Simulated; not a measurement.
# Hg6S4Cl4, PBEsol: a self-consistent calculation at fixed positions

Program: an electronic-structure code (development build), plane waves with its own PAW datasets. The cell is a known structure type with other elements put in, at an estimated volume, with no exact symmetry. It was generated, and needn't be a real material.

## Input

Lengths are in Å, energies in eV and positions fractional. Keys for the starting density, mixing and convergence are left out.

```yaml
crystal:
  lattice:
    - [-4.21067616, 4.41470338, 4.34462935]
    - [4.31448887, -4.3928313, 4.42656999]
    - [4.27725522, 4.45941036, -4.32275628]
  atoms:
    - { symbol: Hg, position: [0.259642, 0.56446, 0.311809] }
    - { symbol: Hg, position: [0.745485, 0.938394, 0.201583] }
    - { symbol: Hg, position: [0.320264, 0.245725, 0.559142] }
    - { symbol: Hg, position: [0.201765, 0.760675, 0.951719] }
    - { symbol: Hg, position: [0.564043, 0.313472, 0.259167] }
    - { symbol: Hg, position: [0.961865, 0.185166, 0.760495] }
    - { symbol: S, position: [0.530748, 0.529055, 0.535677] }
    - { symbol: S, position: [0.5102, 0.012271, 0.962699] }
    - { symbol: S, position: [0.959861, 0.496611, 0.999367] }
    - { symbol: S, position: [0.984545, 0.954258, 0.49742] }
    - { symbol: Cl, position: [0.027783, 0.028825, 0.031076] }
    - { symbol: Cl, position: [0.507389, 0.012505, 0.490552] }
    - { symbol: Cl, position: [0.471064, 0.495604, 0.997038] }
    - { symbol: Cl, position: [0.001636, 0.492341, 0.511215] }
kpoints:
  mp_grid: { grid: [3, 3, 3], shift: [0.0, 0.5, 0.0] }
magnetization:
  spin_polarized: false
scf:
  occupations: { method: fermi_dirac }
  lower_state_search: "off"
hamiltonian:
  pseudopotentials: { kind: paw }
  xc: pbesol
basis:
  ecutwfc: 420
```

## Result

- Free energy: -89796.1393 eV per cell, -6414.0100 eV per atom (its zero depends on the PAW datasets)
- Energy extrapolated to zero smearing: -89796.1393 eV per cell
- Valence electrons: 172
- k-points at the start of the run: 14
- Spin: not polarised

Electrons near each atom are the smooth valence density's integral over a sphere (radii in Å: Hg 1.40, S 1.32, Cl 1.28). The spheres may overlap, only waves up to 11 Å⁻¹ are summed, and the values aren't ionic charges.

| Atom | Electrons |
|---|---|
| Hg 1 | 18.60 |
| Hg 2 | 18.62 |
| Hg 3 | 18.64 |
| Hg 4 | 18.59 |
| Hg 5 | 18.71 |
| Hg 6 | 18.74 |
| S 7 | 5.50 |
| S 8 | 5.33 |
| S 9 | 5.30 |
| S 10 | 5.49 |
| Cl 11 | 6.18 |
| Cl 12 | 6.18 |
| Cl 13 | 6.17 |
| Cl 14 | 6.17 |

Long-wave Fourier components of the smooth valence density, as its integral over the cell times exp(-iG·r), in electrons:

| h k l | d, Å | Re | Im |
|---|---|---|---|
| 1 0 0 | 6.252 | -2.94 | -20.6 |
| 0 1 -1 | 6.223 | -1.30 | 17.6 |
| 0 0 1 | 6.219 | -0.96 | -20.3 |
| 0 1 0 | 6.211 | 1.64 | -19.1 |
| 1 -1 0 | 6.125 | 2.35 | 17.4 |
| 1 0 -1 | 6.064 | 0.41 | -22.3 |
| 1 -1 1 | 4.437 | -18.0 | 4.40 |
| 1 1 -1 | 4.385 | -18.6 | -2.58 |
| 1 -1 -1 | 4.295 | -19.4 | 0.44 |
| 1 0 1 | 3.635 | 22.3 | 32.3 |
| 1 1 0 | 3.619 | 19.5 | 32.8 |
| 0 1 -2 | 3.594 | 14.1 | 32.4 |
| 0 2 -1 | 3.589 | -20.5 | 33.2 |
| 0 1 1 | 3.587 | 20.6 | 33.4 |

This state isn't known to be the ground state.
